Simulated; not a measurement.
# Sm4Si4Nb4, r2SCAN: a self-consistent calculation at fixed positions

Program: an electronic-structure code (development build), plane waves with its own PAW datasets. The cell is a known structure type with other elements put in, at an estimated volume. It was generated, and needn't be a real material.

## Input

Lengths are in Å, energies in eV and positions fractional. Keys for the starting density, mixing and convergence are left out.

```yaml
crystal:
  lattice:
    - [7.080787, 0.0, 0.0]
    - [0.0, 4.156742, 0.0]
    - [0.0, 0.0, 8.088045]
  atoms:
    - { symbol: Sm, position: [0.1456, 0.25, 0.5617] }
    - { symbol: Sm, position: [0.3544, 0.75, 0.0617] }
    - { symbol: Sm, position: [0.6456, 0.25, 0.9383] }
    - { symbol: Sm, position: [0.8544, 0.75, 0.4383] }
    - { symbol: Si, position: [0.7693, 0.25, 0.6284] }
    - { symbol: Si, position: [0.7307, 0.75, 0.1284] }
    - { symbol: Si, position: [0.2693, 0.25, 0.8716] }
    - { symbol: Si, position: [0.2307, 0.75, 0.3716] }
    - { symbol: Nb, position: [0.0257, 0.25, 0.1735] }
    - { symbol: Nb, position: [0.4743, 0.75, 0.6735] }
    - { symbol: Nb, position: [0.5257, 0.25, 0.3265] }
    - { symbol: Nb, position: [0.9743, 0.75, 0.8265] }
kpoints:
  mp_grid: { grid: [3, 4, 3], shift: [0.5, 0.0, 0.0] }
magnetization:
  spin_polarized: false
scf:
  occupations: { method: gaussian, width: 0.0214 }
  lower_state_search: standard
hamiltonian:
  pseudopotentials: { kind: paw }
  xc: r2scan
basis:
  ecutwfc: 500
```

## Result

- Free energy: -53820.6614 eV per cell, -4485.0551 eV per atom (its zero depends on the PAW datasets)
- Energy extrapolated to zero smearing: -53820.6591 eV per cell
- Valence electrons: 132
- k-points at the start of the run: 12
- Spin: not polarised

Electrons near each atom are the smooth valence density's integral over a sphere (radii in Å: Sm 1.40, Si 1.40, Nb 1.40). The spheres may overlap, only waves up to 11 Å⁻¹ are summed, and the values aren't ionic charges.

| Atom | Electrons |
|---|---|
| Sm 1 | 14.10 |
| Sm 2 | 14.10 |
| Sm 3 | 14.10 |
| Sm 4 | 14.10 |
| Si 5 | 3.61 |
| Si 6 | 3.61 |
| Si 7 | 3.61 |
| Si 8 | 3.61 |
| Nb 9 | 11.07 |
| Nb 10 | 11.07 |
| Nb 11 | 11.07 |
| Nb 12 | 11.07 |

Long-wave Fourier components of the smooth valence density, as its integral over the cell times exp(-iG·r), in electrons:

| h k l | d, Å | Re | Im |
|---|---|---|---|
| 1 0 1 | 5.328 | -11.0 | 0.00 |
| 1 0 -1 | 5.328 | -11.0 | 0.00 |
| 0 0 2 | 4.044 | 11.2 | 0.00 |
| 0 1 1 | 3.697 | -8.43 | 0.00 |
| 0 1 -1 | 3.697 | 8.43 | 0.00 |
| 2 0 0 | 3.540 | 13.5 | 0.00 |
| 1 0 2 | 3.512 | -19.9 | 0.00 |
| 1 0 -2 | 3.512 | 19.9 | 0.00 |
| 1 1 1 | 3.277 | 21.5 | 0.00 |
| 1 1 -1 | 3.277 | 21.5 | 0.00 |
| 1 -1 1 | 3.277 | -21.5 | 0.00 |
| 1 -1 -1 | 3.277 | -21.5 | 0.00 |
| 2 0 1 | 3.243 | 4.55 | 0.00 |
| 2 0 -1 | 3.243 | -4.55 | 0.00 |

This state isn't known to be the ground state.
